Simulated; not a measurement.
# Rb4V4Te4, a composed functional: a self-consistent calculation at fixed positions

Program: an electronic-structure code (development build), plane waves with its own PAW datasets. The cell is a known structure type with other elements put in, at an estimated volume. It was generated, and needn't be a real material.

## Input

Lengths are in Å, energies in eV and positions fractional. Keys for the starting density, mixing and convergence are left out.

```yaml
crystal:
  lattice:
    - [6.421216, 0.0, 0.0]
    - [0.0, 4.345826, 0.0]
    - [0.0, 0.0, 13.282278]
  atoms:
    - { symbol: Rb, position: [0.37413, 0.25, 0.65349] }
    - { symbol: Rb, position: [0.12587, 0.75, 0.15349] }
    - { symbol: Rb, position: [0.87413, 0.25, 0.84651] }
    - { symbol: Rb, position: [0.62587, 0.75, 0.34651] }
    - { symbol: V, position: [0.92535, 0.25, 0.53337] }
    - { symbol: V, position: [0.57465, 0.75, 0.03337] }
    - { symbol: V, position: [0.42535, 0.25, 0.96663] }
    - { symbol: V, position: [0.07465, 0.75, 0.46663] }
    - { symbol: Te, position: [0.17383, 0.25, 0.3779] }
    - { symbol: Te, position: [0.32617, 0.75, 0.8779] }
    - { symbol: Te, position: [0.67383, 0.25, 0.1221] }
    - { symbol: Te, position: [0.82617, 0.75, 0.6221] }
kpoints:
  mp_grid: { grid: [3, 4, 2], shift: [0.0, 0.5, 0.5] }
magnetization:
  spin_polarized: false
scf:
  occupations: { method: cold, width: 0.0223 }
  lower_state_search: "off"
hamiltonian:
  pseudopotentials: { kind: paw }
  xc: { exchange: pbe, correlation: lyp }
basis:
  ecutwfc: 420
```

## Result

- Free energy: -52623.2344 eV per cell, -4385.2695 eV per atom (its zero depends on the PAW datasets)
- Energy extrapolated to zero smearing: -52623.2344 eV per cell
- Valence electrons: 152
- k-points at the start of the run: 4
- Spin: not polarised

Electrons near each atom are the smooth valence density's integral over a sphere (radii in Å: Rb 1.40, V 1.40, Te 1.40). The spheres may overlap, only waves up to 11 Å⁻¹ are summed, and the values aren't ionic charges.

| Atom | Electrons |
|---|---|
| Rb 1 | 7.48 |
| Rb 2 | 7.48 |
| Rb 3 | 7.48 |
| Rb 4 | 7.48 |
| V 5 | 12.39 |
| V 6 | 12.39 |
| V 7 | 12.39 |
| V 8 | 12.39 |
| Te 9 | 14.36 |
| Te 10 | 14.36 |
| Te 11 | 14.36 |
| Te 12 | 14.36 |

Long-wave Fourier components of the smooth valence density, as its integral over the cell times exp(-iG·r), in electrons:

| h k l | d, Å | Re | Im |
|---|---|---|---|
| 0 0 2 | 6.641 | 34.7 | 0.00 |
| 1 0 1 | 5.781 | -46.7 | 0.00 |
| 1 0 -1 | 5.781 | -46.7 | 0.00 |
| 1 0 2 | 4.616 | 35.7 | 0.00 |
| 1 0 -2 | 4.616 | -35.7 | 0.00 |
| 0 1 1 | 4.130 | -5.68 | 0.00 |
| 0 1 -1 | 4.130 | 5.68 | 0.00 |
| 1 0 3 | 3.645 | -28.2 | 0.00 |
| 1 0 -3 | 3.645 | -28.2 | 0.00 |
| 1 1 1 | 3.474 | 19.0 | 0.00 |
| 1 1 -1 | 3.474 | 19.0 | 0.00 |
| 1 -1 1 | 3.474 | -19.0 | 0.00 |
| 1 -1 -1 | 3.474 | -19.0 | 0.00 |
| 0 0 4 | 3.321 | -30.7 | 0.00 |

This state isn't known to be the ground state.
